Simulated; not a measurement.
# Ga2Sr2Ni3, r2SCAN: a self-consistent calculation at fixed positions

Program: an electronic-structure code (development build), plane waves with its own PAW datasets. The cell is a crystal's, with a point defect. It was generated, and needn't be a real material.

## Input

Lengths are in Å, energies in eV and positions fractional. Keys for the starting density, mixing and convergence are left out.

```yaml
crystal:
  lattice:
    - [6.354582, 3.55642, -0.145064]
    - [-2.172305, 3.650144, -0.064596]
    - [-0.022951, -2.539385, 5.527845]
  atoms:
    - { symbol: Ga, position: [0.250287, 0.800885, 0.510415] }
    - { symbol: Ga, position: [0.762595, 0.22627, 0.532538] }
    - { symbol: Sr, position: [0.035375, 0.075396, 0.027788] }
    - { symbol: Sr, position: [0.483752, 0.508909, 0.990646] }
    - { symbol: Ni, position: [0.117215, 0.292701, 0.592742] }
    - { symbol: Ni, position: [0.549266, 0.794308, 0.526851] }
    - { symbol: Ni, position: [0.921925, 0.676605, 0.419826] }
kpoints:
  mp_grid: { grid: [3, 5, 4], shift: [0.0, 0.5, 0.0] }
magnetization:
  spin_polarized: false
scf:
  occupations: { method: fermi_dirac }
  lower_state_search: "off"
hamiltonian:
  pseudopotentials: { kind: paw }
  xc: r2scan
basis:
  ecutwfc: 500
```

## Result

- Free energy: -32227.3015 eV per cell, -4603.9002 eV per atom (its zero depends on the PAW datasets)
- Energy extrapolated to zero smearing: -32227.2305 eV per cell
- Valence electrons: 100
- k-points at the start of the run: 31
- Spin: not polarised

Electrons near each atom are the smooth valence density's integral over a sphere (radii in Å: Ga 1.40, Sr 1.40, Ni 1.38). The spheres may overlap, only waves up to 11 Å⁻¹ are summed, and the values aren't ionic charges.

| Atom | Electrons |
|---|---|
| Ga 1 | 12.42 |
| Ga 2 | 12.02 |
| Sr 3 | 7.99 |
| Sr 4 | 7.99 |
| Ni 5 | 17.66 |
| Ni 6 | 17.57 |
| Ni 7 | 17.57 |

Long-wave Fourier components of the smooth valence density, as its integral over the cell times exp(-iG·r), in electrons:

| h k l | d, Å | Re | Im |
|---|---|---|---|
| 1 0 0 | 7.044 | 12.2 | -0.97 |
| 0 0 1 | 5.466 | -52.4 | 6.13 |
| 1 0 -1 | 4.971 | -15.4 | -0.07 |
| 0 1 -1 | 3.998 | -13.7 | -17.4 |
| 0 1 0 | 3.917 | -2.53 | 10.8 |
| 1 0 1 | 3.870 | -0.94 | -7.77 |
| 1 -1 0 | 3.614 | -0.73 | 14.6 |
| 1 1 -1 | 3.573 | 9.63 | 10.6 |
| 2 0 0 | 3.522 | 12.2 | -10.5 |
| 1 -1 1 | 3.389 | 5.89 | -8.92 |
| 2 0 -1 | 3.375 | -5.31 | 11.2 |
| 1 1 0 | 3.259 | -3.98 | -16.5 |
| 0 1 -2 | 2.808 | 22.7 | 17.6 |
| 1 0 -2 | 2.798 | 8.37 | -1.15 |

This state isn't known to be the ground state.
